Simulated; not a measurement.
# Y4F4S4, a composed functional: a self-consistent calculation at fixed positions

Program: an electronic-structure code (development build), plane waves with its own PAW datasets. The cell is strained, with displaced atoms. It was generated, and needn't be a real material.

## Input

Lengths are in Å, energies in eV and positions fractional. Keys for the starting density, mixing and convergence are left out.

```yaml
crystal:
  lattice:
    - [4.004157, 0.026565, 0.023708]
    - [-1.979072, 3.508071, -0.127063]
    - [0.097554, -0.547388, 17.121954]
  atoms:
    - { symbol: "Y", position: [0.338694, 0.71647, 0.246678] }
    - { symbol: "Y", position: [0.662782, 0.312422, 0.747602] }
    - { symbol: F, position: [0.349153, 0.638321, 0.753196] }
    - { symbol: F, position: [0.717999, 0.377123, 0.250178] }
    - { symbol: S, position: [0.371112, 0.693972, 0.085909] }
    - { symbol: S, position: [0.676067, 0.328725, 0.57346] }
    - { symbol: S, position: [0.318148, 0.664625, 0.418678] }
    - { symbol: S, position: [0.675663, 0.313449, 0.913449] }
    - { symbol: F, position: [0.023219, 0.022807, 0.23994] }
    - { symbol: F, position: [0.020897, 0.980697, 0.749524] }
    - { symbol: "Y", position: [0.034578, 0.021843, 0.997423] }
    - { symbol: "Y", position: [0.966395, 0.998999, 0.498024] }
kpoints:
  mp_grid: { grid: [5, 5, 1], shift: [0.5, 0.0, 0.0] }
magnetization:
  spin_polarized: false
scf:
  occupations: { method: fermi_dirac, width: 0.0463 }
  lower_state_search: "off"
hamiltonian:
  pseudopotentials: { kind: paw }
  xc:
    exchange: { pbe: { weight: 1.0, kappa: 0.822, mu: 0.1374 } }
    correlation: pbesol
basis:
  ecutwfc: 420
```

## Result

- Free energy: -22001.1983 eV per cell, -1833.4332 eV per atom (its zero depends on the PAW datasets)
- Energy extrapolated to zero smearing: -22001.1983 eV per cell
- Valence electrons: 96
- k-points at the start of the run: 13
- Spin: not polarised

Electrons near each atom are the smooth valence density's integral over a sphere (radii in Å: Y 1.40, F 0.96, S 1.32). The spheres may overlap, only waves up to 11 Å⁻¹ are summed, and the values aren't ionic charges.

| Atom | Electrons |
|---|---|
| Y 1 | 8.82 |
| Y 2 | 8.76 |
| F 3 | 6.74 |
| F 4 | 6.74 |
| S 5 | 5.39 |
| S 6 | 5.45 |
| S 7 | 5.41 |
| S 8 | 5.40 |
| F 9 | 6.75 |
| F 10 | 6.74 |
| Y 11 | 8.81 |
| Y 12 | 8.96 |

Long-wave Fourier components of the smooth valence density, as its integral over the cell times exp(-iG·r), in electrons:

| h k l | d, Å | Re | Im |
|---|---|---|---|
| 0 0 1 | 17.094 | 0.27 | -0.20 |
| 0 0 2 | 8.547 | -15.7 | -0.42 |
| 0 0 3 | 5.698 | -3.41 | -0.10 |
| 0 0 4 | 4.274 | 45.6 | 2.61 |
| 0 1 0 | 3.516 | 6.36 | -0.21 |
| 1 0 0 | 3.500 | 5.82 | -0.13 |
| 0 1 -1 | 3.488 | -6.29 | 0.08 |
| 1 -1 0 | 3.459 | 3.53 | -0.19 |
| 1 0 -1 | 3.443 | 4.76 | -0.70 |
| 0 0 5 | 3.419 | 1.45 | 0.92 |
| 1 -1 1 | 3.418 | 5.72 | 1.11 |
| 1 0 1 | 3.414 | -5.59 | -4.20 |
| 0 1 1 | 3.400 | 7.93 | -0.94 |
| 1 -1 -1 | 3.362 | -4.21 | -3.04 |

This state isn't known to be the ground state.
